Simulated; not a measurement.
# SrHfO3, r2SCAN: a self-consistent calculation at fixed positions

Program: an electronic-structure code (development build), plane waves with its own PAW datasets. The cell is a known structure type with other elements put in, at an estimated volume. It was generated, and needn't be a real material.

## Input

Lengths are in Å, energies in eV and positions fractional. Keys for the starting density, mixing and convergence are left out.

```yaml
crystal:
  lattice:
    - [4.089014, 0.0, 0.0]
    - [0.0, 4.089014, 0.0]
    - [0.0, 0.0, 4.089014]
  atoms:
    - { symbol: Sr, position: [0.0, 0.0, 0.0] }
    - { symbol: Hf, position: [0.5, 0.5, 0.5] }
    - { symbol: O, position: [0.0, 0.0, 0.5] }
    - { symbol: O, position: [0.5, 0.0, 0.0] }
    - { symbol: O, position: [0.0, 0.5, 0.0] }
kpoints:
  mp_grid: { grid: [5, 5, 5], shift: [0.0, 0.0, 0.0] }
magnetization:
  spin_polarized: false
scf:
  occupations: { method: fermi_dirac }
  lower_state_search: "off"
hamiltonian:
  pseudopotentials: { kind: paw }
  xc: r2scan
basis:
  ecutwfc: 500
```

## Result

- Free energy: -20988.3694 eV per cell, -4197.6739 eV per atom (its zero depends on the PAW datasets)
- Energy extrapolated to zero smearing: -20988.2944 eV per cell
- Valence electrons: 54
- k-points at the start of the run: 10
- Spin: not polarised

Electrons near each atom are the smooth valence density's integral over a sphere (radii in Å: Sr 1.40, Hf 1.40, O 0.95). The spheres may overlap, only waves up to 11 Å⁻¹ are summed, and the values aren't ionic charges.

| Atom | Electrons |
|---|---|
| Sr 1 | 9.45 |
| Hf 2 | 23.23 |
| O 3 | 5.68 |
| O 4 | 5.68 |
| O 5 | 5.68 |

Long-wave Fourier components of the smooth valence density, as its integral over the cell times exp(-iG·r), in electrons:

| h k l | d, Å | Re | Im |
|---|---|---|---|
| 0 0 1 | 4.089 | -8.33 | 0.00 |
| 0 1 0 | 4.089 | -8.33 | 0.00 |
| 1 0 0 | 4.089 | -8.33 | 0.00 |
| 0 1 1 | 2.891 | 17.0 | 0.00 |
| 0 1 -1 | 2.891 | 17.0 | 0.00 |
| 1 0 1 | 2.891 | 17.0 | 0.00 |
| 1 0 -1 | 2.891 | 17.0 | 0.00 |
| 1 1 0 | 2.891 | 17.0 | 0.00 |
| 1 -1 0 | 2.891 | 17.0 | 0.00 |
| 1 1 1 | 2.361 | -22.2 | 0.00 |
| 1 1 -1 | 2.361 | -22.2 | 0.00 |
| 1 -1 1 | 2.361 | -22.2 | 0.00 |
| 1 -1 -1 | 2.361 | -22.2 | 0.00 |
| 0 0 2 | 2.045 | 24.4 | 0.00 |

This state isn't known to be the ground state.
